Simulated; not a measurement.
# O4Na4Cu4, PBE +U: a self-consistent calculation at fixed positions

Program: an electronic-structure code (development build), plane waves with its own PAW datasets. The cell matches entry 1527531 of the Crystallography Open Database, at 1.013 times its volume per atom.

## Input

Lengths are in Å, energies in eV and positions fractional. Keys for the starting density, mixing and convergence are left out.

```yaml
crystal:
  lattice:
    - [-4.45383599, 4.45383599, 2.34491703]
    - [4.45383599, -4.45383599, 2.34491703]
    - [4.45383599, 4.45383599, -2.34491703]
  atoms:
    - { symbol: O, position: [0.75, 0.93, 0.18] }
    - { symbol: O, position: [0.07, 0.25, 0.82] }
    - { symbol: O, position: [0.75, 0.57, 0.82] }
    - { symbol: O, position: [0.43, 0.25, 0.18] }
    - { symbol: Na, position: [0.25, 0.43, 0.18] }
    - { symbol: Na, position: [0.57, 0.75, 0.82] }
    - { symbol: Na, position: [0.25, 0.07, 0.82] }
    - { symbol: Na, position: [0.93, 0.75, 0.18] }
    - { symbol: Cu, position: [0.897, 0.1, 0.497] }
    - { symbol: Cu, position: [0.9, 0.397, 0.797] }
    - { symbol: Cu, position: [0.603, 0.4, 0.503] }
    - { symbol: Cu, position: [0.6, 0.103, 0.203] }
kpoints:
  mp_grid: { grid: [4, 4, 3], shift: [0.5, 0.5, 0.5] }
magnetization:
  spin_polarized: true
scf:
  occupations: { method: fermi_dirac }
hamiltonian:
  pseudopotentials: { kind: paw }
  xc: pbe
  hubbard:
    projectors: all-electron-ortho-atomic
    sites: [{ species: Cu, l: d, u_eff: 6.38 }]
basis:
  ecutwfc: 420
```

## Result

- Free energy: -34713.5929 eV per cell, -2892.7994 eV per atom (its zero depends on the PAW datasets)
- Energy extrapolated to zero smearing: -34713.5928 eV per cell
- Valence electrons: 136
- k-points at the start of the run: 24
- Spin: collinear, with every site's spin moment under 0.01 μB

Electrons near each atom are the smooth valence density's integral over a sphere (radii in Å: O 0.95, Na 1.40, Cu 1.40). The spheres may overlap, only waves up to 11 Å⁻¹ are summed, and the values aren't ionic charges.

| Atom | Electrons |
|---|---|
| O 1 | 5.57 |
| O 2 | 5.57 |
| O 3 | 5.57 |
| O 4 | 5.57 |
| Na 5 | 8.51 |
| Na 6 | 8.51 |
| Na 7 | 8.51 |
| Na 8 | 8.51 |
| Cu 9 | 18.57 |
| Cu 10 | 18.57 |
| Cu 11 | 18.57 |
| Cu 12 | 18.57 |

Long-wave Fourier components of the smooth valence density, as the integral over the cell of the density times exp(-iG·r), in electrons:

| h k l | d, Å | Re | Im |
|---|---|---|---|
| 1 -1 0 | 6.299 | -1.27 | 0.00 |
| 0 0 1 | 6.299 | -1.27 | 0.00 |
| 1 -1 -1 | 4.454 | -9.84 | 0.00 |
| 1 -1 1 | 4.454 | -9.84 | 0.00 |
| 0 1 0 | 4.150 | 0.00 | -36.5 |
| 0 1 -1 | 4.150 | 0.00 | 36.5 |
| 1 0 0 | 4.150 | 0.00 | 36.5 |
| 1 0 -1 | 4.150 | 0.00 | -36.5 |
| 2 -2 0 | 3.149 | -24.1 | 0.00 |
| 0 0 2 | 3.149 | -24.1 | 0.00 |
| 0 1 1 | 3.036 | 0.00 | -6.08 |
| 1 0 1 | 3.036 | 0.00 | 4.93 |
| 1 0 -2 | 3.036 | 0.00 | -6.08 |
| 1 -2 0 | 3.036 | 0.00 | 4.93 |

This state isn't known to be the ground state.
